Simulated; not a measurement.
# YGd3, PBE: a self-consistent calculation at fixed positions

Program: an electronic-structure code (development build), plane waves with its own PAW datasets. The cell is a known structure type with other elements put in, then strained and with its atoms displaced. It was generated, and needn't be a real material.

## Input

Lengths are in Å, energies in eV and positions fractional. Keys for the starting density, mixing and convergence are left out.

```yaml
crystal:
  lattice:
    - [4.925278, 0.021185, 0.030752]
    - [0.021185, 4.622581, -0.062605]
    - [0.030752, -0.062605, 4.836862]
  atoms:
    - { symbol: "Y", position: [0.999095, 0.004008, 0.007921] }
    - { symbol: Gd, position: [0.982556, 0.472598, 0.472714] }
    - { symbol: Gd, position: [0.516911, 0.014512, 0.518011] }
    - { symbol: Gd, position: [0.469399, 0.504617, 0.994768] }
kpoints:
  mp_grid: { grid: [4, 4, 4], shift: [0.0, 0.5, 0.5] }
magnetization:
  spin_polarized: false
scf:
  occupations: { method: fermi_dirac }
  lower_state_search: "off"
hamiltonian:
  pseudopotentials: { kind: paw }
  xc: pbe
basis:
  ecutwfc: 420
```

## Result

- Free energy: -31824.0931 eV per cell, -7956.0233 eV per atom (its zero depends on the PAW datasets)
- Energy extrapolated to zero smearing: -31822.9649 eV per cell
- Valence electrons: 65
- k-points at the start of the run: 32
- Spin: not polarised

Electrons near each atom are the smooth valence density's integral over a sphere (radii in Å: Y 1.40, Gd 1.40). The spheres may overlap, only waves up to 11 Å⁻¹ are summed, and the values aren't ionic charges.

| Atom | Electrons |
|---|---|
| Y 1 | 9.04 |
| Gd 2 | 16.02 |
| Gd 3 | 16.01 |
| Gd 4 | 16.01 |

Long-wave Fourier components of the smooth valence density, as its integral over the cell times exp(-iG·r), in electrons:

| h k l | d, Å | Re | Im |
|---|---|---|---|
| 1 0 0 | 4.925 | -6.03 | 0.40 |
| 0 0 1 | 4.835 | -5.98 | -0.76 |
| 0 1 0 | 4.621 | -6.05 | -3.48 |
| 1 0 1 | 3.473 | -5.20 | -8.71 |
| 1 0 -1 | 3.428 | -5.47 | -0.71 |
| 0 1 -1 | 3.386 | -5.58 | 0.62 |
| 1 1 0 | 3.385 | -5.07 | 0.82 |
| 1 -1 0 | 3.355 | -5.86 | 3.58 |
| 0 1 1 | 3.297 | -5.99 | 5.63 |
| 1 -1 1 | 2.793 | 33.9 | 2.20 |
| 1 1 -1 | 2.787 | 34.1 | 1.68 |
| 1 1 1 | 2.759 | 32.2 | 2.87 |
| 1 -1 -1 | 2.721 | 32.9 | 0.88 |
| 2 0 0 | 2.462 | 29.1 | 3.37 |

This state isn't known to be the ground state.
